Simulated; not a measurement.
# Rh6Sc2, r2SCAN: a self-consistent calculation at fixed positions

Program: an electronic-structure code (development build), plane waves with its own PAW datasets. The cell is a slab in vacuum. It was generated, and needn't be a real material.

## Input

Lengths are in Å, energies in eV and positions fractional. Keys for the starting density, mixing and convergence are left out.

```yaml
crystal:
  lattice:
    - [3.939275, 0.0, 0.0]
    - [0.124713, 3.841523, 0.0]
    - [0.0, 0.0, 22.82179048]
  atoms:
    - { symbol: Rh, position: [0.47771, 0.030807, 0.37638985] }
    - { symbol: Rh, position: [0.508749, 0.04505, 0.54199778] }
    - { symbol: Rh, position: [0.530208, 0.529034, 0.45912102] }
    - { symbol: Rh, position: [0.509206, 0.588805, 0.62229699] }
    - { symbol: Rh, position: [0.994544, 0.513754, 0.37245106] }
    - { symbol: Rh, position: [0.005749, 0.53071, 0.53962695] }
    - { symbol: Sc, position: [0.00618, 0.022472, 0.45353596] }
    - { symbol: Sc, position: [0.009173, 0.051088, 0.62754894] }
kpoints:
  mp_grid: { grid: [5, 5, 1], shift: [0.5, 0.5, 0.0] }
magnetization:
  spin_polarized: false
scf:
  occupations: { method: methfessel_paxton, width: 0.1687 }
  lower_state_search: "off"
hamiltonian:
  pseudopotentials: { kind: paw }
  xc: r2scan
efield:
  axis: 3
  dipole_correction: true
basis:
  ecutwfc: 500
```

## Result

- Free energy: -42773.3152 eV per cell, -5346.6644 eV per atom (its zero depends on the PAW datasets)
- Energy extrapolated to zero smearing: -42773.3159 eV per cell
- Valence electrons: 124
- k-points at the start of the run: 13
- Spin: not polarised

Electrons near each atom are the smooth valence density's integral over a sphere (radii in Å: Rh 1.40, Sc 1.40). The spheres may overlap, only waves up to 11 Å⁻¹ are summed, and the values aren't ionic charges.

| Atom | Electrons |
|---|---|
| Rh 1 | 16.24 |
| Rh 2 | 16.46 |
| Rh 3 | 16.44 |
| Rh 4 | 16.35 |
| Rh 5 | 16.19 |
| Rh 6 | 16.44 |
| Sc 7 | 9.97 |
| Sc 8 | 9.62 |

Long-wave Fourier components of the smooth valence density, as the integral over the cell of the density times exp(-iG·r), in electrons:

| h k l | d, Å | Re | Im |
|---|---|---|---|
| 0 0 1 | 22.822 | -103 | -3.27 |
| 0 0 2 | 11.411 | 51.7 | 3.69 |
| 0 0 3 | 7.607 | 0.00 | -0.33 |
| 0 0 4 | 5.705 | -26.9 | -5.10 |
| 0 0 5 | 4.564 | 22.6 | 9.40 |
| 1 0 0 | 3.937 | -10.1 | 1.33 |
| 1 0 1 | 3.880 | 8.12 | -4.60 |
| 1 0 -1 | 3.880 | 9.45 | 1.52 |
| 0 1 0 | 3.841 | -9.09 | 3.20 |
| 0 0 6 | 3.804 | -0.58 | -10.2 |
| 0 1 1 | 3.788 | 4.46 | -3.36 |
| 0 1 -1 | 3.788 | 11.2 | -1.35 |
| 1 0 2 | 3.722 | -4.68 | 5.70 |
| 1 0 -2 | 3.722 | -6.15 | -1.73 |

This state isn't known to be the ground state.
